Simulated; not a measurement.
# Nb2S2C, a composed functional: a self-consistent calculation at fixed positions

Program: an electronic-structure code (development build), plane waves with its own PAW datasets. The cell matches entry 1532142 of the Crystallography Open Database, at 1.029 times its volume per atom.

## Input

Lengths are in Å, energies in eV and positions fractional. Keys for the starting density, mixing and convergence are left out.

```yaml
crystal:
  lattice:
    - [3.299884, 0.0, 0.0]
    - [-1.649942, 2.857786, 0.0]
    - [0.0, 0.0, 8.627749]
  atoms:
    - { symbol: Nb, position: [0.3333, 0.6667, 0.141] }
    - { symbol: Nb, position: [0.6667, 0.3333, 0.859] }
    - { symbol: S, position: [0.3333, 0.6667, 0.667] }
    - { symbol: S, position: [0.6667, 0.3333, 0.333] }
    - { symbol: C, position: [0.0, 0.0, 0.0] }
kpoints:
  mp_grid: { grid: [4, 4, 1], shift: [0, 0, 0] }
magnetization:
  spin_polarized: false
scf:
  occupations: { method: fermi_dirac, width: 0.0317 }
hamiltonian:
  pseudopotentials: { kind: paw }
  xc:
    exchange: pbe
    correlation: pbe
    exx: { coeff: 0.174, omega: 0.218 }
basis:
  ecutwfc: 420
```

## Result

The hybrid ran on the mesh above. Its free energy and density were then corrected to a 6×6×2 mesh, by adding the change that a PBE run showed between the two meshes.

- Free energy: -11167.7821 eV per cell, -2233.5564 eV per atom (its zero depends on the PAW datasets)
- Valence electrons: 42
- k-points at the start of the run: 7
- Spin: not polarised

Electrons near each atom are the smooth valence density's integral over a sphere (radii in Å: Nb 1.40, S 1.32, C 1.06). The spheres may overlap, only waves up to 11 Å⁻¹ are summed, and the values aren't ionic charges.

| Atom | Electrons |
|---|---|
| Nb 1 | 11.45 |
| Nb 2 | 11.45 |
| S 3 | 5.37 |
| S 4 | 5.37 |
| C 5 | 3.93 |

Long-wave Fourier components of the smooth valence density, as its integral over the cell times exp(-iG·r), in electrons:

| h k l | d, Å | Re | Im |
|---|---|---|---|
| 0 0 1 | 8.628 | 13.2 | 0.00 |
| 0 0 2 | 4.314 | -4.56 | 0.00 |
| 0 0 3 | 2.876 | -4.15 | 0.00 |
| 0 1 0 | 2.858 | -6.48 | 0.00 |
| 1 0 0 | 2.858 | -6.48 | 0.00 |
| 1 -1 0 | 2.858 | -6.50 | 0.00 |
| 0 1 1 | 2.713 | 4.12 | 0.00 |
| 0 1 -1 | 2.713 | -5.30 | 0.00 |
| 1 0 1 | 2.713 | -5.30 | 0.00 |
| 1 0 -1 | 2.713 | 4.12 | 0.00 |
| 1 -1 1 | 2.713 | 4.12 | 0.00 |
| 1 -1 -1 | 2.713 | -5.30 | 0.00 |
| 0 1 2 | 2.382 | 14.2 | 0.00 |
| 0 1 -2 | 2.382 | -7.17 | 0.00 |

This state isn't known to be the ground state.
